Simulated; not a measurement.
# Ni9Y3, PBE +U: a self-consistent calculation at fixed positions

Program: an electronic-structure code (development build), plane waves with its own PAW datasets. The cell is strained, with displaced atoms. It was generated, and needn't be a real material.

## Input

Lengths are in Å, energies in eV and positions fractional. Keys for the starting density, mixing and convergence are left out.

```yaml
crystal:
  lattice:
    - [4.889698, 0.007954, 0.004241]
    - [-2.437961, 4.234866, -0.006075]
    - [0.002351, -2.833367, 8.009796]
  atoms:
    - { symbol: Ni, position: [0.599427, 0.670958, 0.234129] }
    - { symbol: Ni, position: [0.597509, 0.158603, 0.251728] }
    - { symbol: Ni, position: [0.067567, 0.679678, 0.263654] }
    - { symbol: Ni, position: [0.397057, 0.316566, 0.756116] }
    - { symbol: Ni, position: [0.926301, 0.360319, 0.772661] }
    - { symbol: Ni, position: [0.430728, 0.818181, 0.759867] }
    - { symbol: Ni, position: [0.321928, 0.654614, 0.999544] }
    - { symbol: Ni, position: [0.657255, 0.366894, 0.99897] }
    - { symbol: "Y", position: [0.991609, 0.021464, 0.001681] }
    - { symbol: Ni, position: [0.510602, 0.019903, 0.515933] }
    - { symbol: "Y", position: [0.124068, 0.262869, 0.409411] }
    - { symbol: "Y", position: [0.871922, 0.726033, 0.58548] }
kpoints:
  mp_grid: { grid: [4, 5, 3], shift: [0.0, 0.0, 0.5] }
magnetization:
  spin_polarized: false
scf:
  occupations: { method: gaussian, width: 0.0102 }
  lower_state_search: "off"
hamiltonian:
  pseudopotentials: { kind: paw }
  xc: pbe
  hubbard:
    projectors: all-electron-ortho-atomic
    sites: [{ species: Ni, l: d, u_eff: 1.13 }]
basis:
  ecutwfc: 420
```

## Result

- Free energy: -64102.3735 eV per cell, -5341.8645 eV per atom (its zero depends on the PAW datasets)
- Energy extrapolated to zero smearing: -64102.3731 eV per cell
- Valence electrons: 195
- k-points at the start of the run: 31
- Spin: not polarised

Electrons near each atom are the smooth valence density's integral over a sphere (radii in Å: Ni 1.38, Y 1.40). The spheres may overlap, only waves up to 11 Å⁻¹ are summed, and the values aren't ionic charges.

| Atom | Electrons |
|---|---|
| Ni 1 | 18.07 |
| Ni 2 | 17.96 |
| Ni 3 | 18.00 |
| Ni 4 | 18.06 |
| Ni 5 | 18.04 |
| Ni 6 | 17.96 |
| Ni 7 | 18.04 |
| Ni 8 | 18.02 |
| Y 9 | 8.98 |
| Ni 10 | 17.92 |
| Y 11 | 9.16 |
| Y 12 | 9.08 |

Eigenvalues of the Hubbard occupation matrices (for one spin):

- Ni 1 3d: 0.86 0.87 0.89 0.91 0.92
- Ni 2 3d: 0.87 0.87 0.89 0.90 0.92
- Ni 3 3d: 0.87 0.87 0.89 0.90 0.91
- Ni 4 3d: 0.86 0.87 0.88 0.91 0.92
- Ni 5 3d: 0.85 0.88 0.89 0.91 0.92
- Ni 6 3d: 0.87 0.87 0.89 0.90 0.92
- Ni 7 3d: 0.86 0.88 0.89 0.92 0.92
- Ni 8 3d: 0.86 0.88 0.88 0.91 0.92
- Ni 10 3d: 0.86 0.86 0.89 0.92 0.92

Long-wave Fourier components of the smooth valence density, as its integral over the cell times exp(-iG·r), in electrons:

| h k l | d, Å | Re | Im |
|---|---|---|---|
| 0 0 1 | 8.007 | 14.7 | 1.45 |
| 1 0 0 | 4.177 | -37.1 | 3.20 |
| 0 1 -1 | 4.176 | -46.4 | 4.11 |
| 1 -1 0 | 4.164 | -35.5 | -1.62 |
| 0 0 2 | 4.004 | -31.6 | 4.59 |
| 1 0 -1 | 3.999 | -17.9 | 3.13 |
| 0 1 0 | 3.995 | -13.5 | 0.98 |
| 1 -1 1 | 3.993 | -8.21 | 1.83 |
| 0 1 -2 | 3.466 | 1.79 | 1.15 |
| 1 0 1 | 3.466 | 11.9 | -3.49 |
| 1 -1 -1 | 3.454 | 15.0 | 5.18 |
| 1 0 -2 | 3.179 | -5.98 | -9.61 |
| 1 -1 2 | 3.179 | -0.91 | -6.70 |
| 0 1 1 | 3.176 | -7.65 | -1.54 |

This state isn't known to be the ground state.
